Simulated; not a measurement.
# BYbRh3, PBE: a self-consistent calculation at fixed positions

Program: an electronic-structure code (development build), plane waves with its own PAW datasets. The cell matches entry 1511320 of the Crystallography Open Database, at 0.973 times its volume per atom.

## Input

Lengths are in Å, energies in eV and positions fractional. Keys for the starting density, mixing and convergence are left out.

```yaml
crystal:
  lattice:
    - [4.101827, 0.0, 0.0]
    - [0.0, 4.101827, 0.0]
    - [0.0, 0.0, 4.101827]
  atoms:
    - { symbol: B, position: [0.5, 0.5, 0.5] }
    - { symbol: Yb, position: [0.0, 0.0, 0.0] }
    - { symbol: Rh, position: [0.0, 0.5, 0.5] }
    - { symbol: Rh, position: [0.5, 0.0, 0.5] }
    - { symbol: Rh, position: [0.5, 0.5, 0.0] }
kpoints:
  mp_grid: { grid: [5, 5, 5], shift: [0.5, 0.5, 0.5] }
magnetization:
  spin_polarized: false
scf:
  occupations: { method: fermi_dirac }
  lower_state_search: "off"
hamiltonian:
  pseudopotentials: { kind: paw }
  xc: pbe
basis:
  ecutwfc: 420
```

## Result

- Free energy: -33162.4359 eV per cell, -6632.4872 eV per atom (its zero depends on the PAW datasets)
- Energy extrapolated to zero smearing: -33162.2739 eV per cell
- Valence electrons: 78
- k-points at the start of the run: 10
- Spin: not polarised

Electrons near each atom are the smooth valence density's integral over a sphere (radii in Å: B 1.15, Yb 1.40, Rh 1.40). The spheres may overlap, only waves up to 11 Å⁻¹ are summed, and the values aren't ionic charges.

| Atom | Electrons |
|---|---|
| B 1 | 3.66 |
| Yb 2 | 22.24 |
| Rh 3 | 16.58 |
| Rh 4 | 16.58 |
| Rh 5 | 16.58 |

Long-wave Fourier components of the smooth valence density, as its integral over the cell times exp(-iG·r), in electrons:

| h k l | d, Å | Re | Im |
|---|---|---|---|
| 0 0 1 | 4.102 | 4.06 | 0.00 |
| 0 1 0 | 4.102 | 4.06 | 0.00 |
| 1 0 0 | 4.102 | 4.06 | 0.00 |
| 0 1 1 | 2.900 | 6.94 | 0.00 |
| 0 1 -1 | 2.900 | 6.94 | 0.00 |
| 1 0 1 | 2.900 | 6.94 | 0.00 |
| 1 0 -1 | 2.900 | 6.94 | 0.00 |
| 1 1 0 | 2.900 | 6.94 | 0.00 |
| 1 -1 0 | 2.900 | 6.94 | 0.00 |
| 1 1 1 | 2.368 | 38.2 | 0.00 |
| 1 1 -1 | 2.368 | 38.2 | 0.00 |
| 1 -1 1 | 2.368 | 38.2 | 0.00 |
| 1 -1 -1 | 2.368 | 38.2 | 0.00 |
| 0 0 2 | 2.051 | 33.4 | 0.00 |

This state isn't known to be the ground state.
